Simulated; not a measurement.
# CdO6Ba2Ca, PBEsol with spin-orbit coupling: a self-consistent calculation at fixed positions

Program: an electronic-structure code (development build), plane waves with its own PAW datasets. The cell is a known structure type with other elements put in, then strained and with its atoms displaced. It was generated, and needn't be a real material.

## Input

Lengths are in Å, energies in eV and positions fractional. Keys for the starting density, mixing and convergence are left out.

```yaml
crystal:
  lattice:
    - [-0.057921, 4.150958, 4.183608]
    - [4.162371, -0.020335, 4.146022]
    - [4.200407, 4.151407, -0.058371]
  atoms:
    - { symbol: Cd, position: [0.007124, 0.990573, 0.996965] }
    - { symbol: O, position: [0.739151, 0.264712, 0.215725] }
    - { symbol: O, position: [0.240159, 0.748946, 0.242188] }
    - { symbol: O, position: [0.229672, 0.786613, 0.775698] }
    - { symbol: O, position: [0.79409, 0.219953, 0.76281] }
    - { symbol: O, position: [0.235136, 0.224413, 0.786066] }
    - { symbol: O, position: [0.765178, 0.772885, 0.243172] }
    - { symbol: Ba, position: [0.245719, 0.240392, 0.25171] }
    - { symbol: Ba, position: [0.730314, 0.768401, 0.732261] }
    - { symbol: Ca, position: [0.511544, 0.498366, 0.484783] }
kpoints:
  mp_grid: { grid: [4, 4, 4], shift: [0.0, 0.0, 0.0] }
magnetization:
  noncollinear: true
  spin_orbit: true
scf:
  occupations: { method: cold, width: 0.1322 }
hamiltonian:
  pseudopotentials: { kind: paw_fr }
  xc: pbesol
basis:
  ecutwfc: 420
```

## Result

- Free energy: -25080.1945 eV per cell, -2508.0195 eV per atom (its zero depends on the PAW datasets)
- Energy extrapolated to zero smearing: -25080.2020 eV per cell
- Valence electrons: 86
- k-points at the start of the run: 36
- Spin: spinor wavefunctions, with every site's spin moment under 0.01 μB

Electrons near each atom are the smooth valence density's integral over a sphere (radii in Å: Cd 1.40, O 0.95, Ba 1.40, Ca 1.40). The spheres may overlap, only waves up to 11 Å⁻¹ are summed, and the values aren't ionic charges.

| Atom | Electrons |
|---|---|
| Cd 1 | 20.28 |
| O 2 | 5.56 |
| O 3 | 5.59 |
| O 4 | 5.67 |
| O 5 | 5.62 |
| O 6 | 5.58 |
| O 7 | 5.61 |
| Ba 8 | 7.36 |
| Ba 9 | 7.36 |
| Ca 10 | 8.87 |

Long-wave Fourier components of the smooth valence density, as its integral over the cell times exp(-iG·r), in electrons:

| h k l | d, Å | Re | Im |
|---|---|---|---|
| 0 0 1 | 4.873 | 12.5 | -0.60 |
| 1 0 0 | 4.872 | 11.6 | -0.38 |
| 0 1 0 | 4.815 | 13.4 | 0.84 |
| 1 1 1 | 4.784 | 14.4 | 0.03 |
| 0 1 1 | 4.210 | 22.5 | 3.11 |
| 1 1 0 | 4.193 | 22.5 | -1.59 |
| 1 0 1 | 4.161 | 22.5 | -0.01 |
| 1 0 -1 | 3.005 | 17.0 | -3.87 |
| 1 -1 0 | 2.966 | 17.0 | -1.75 |
| 0 1 -1 | 2.961 | 16.6 | -3.98 |
| 1 1 2 | 2.952 | 17.0 | 1.28 |
| 2 1 1 | 2.946 | 16.7 | 3.18 |
| 1 2 1 | 2.937 | 17.0 | 4.87 |
| 1 -1 -1 | 2.553 | 7.11 | -1.27 |

This state isn't known to be the ground state.
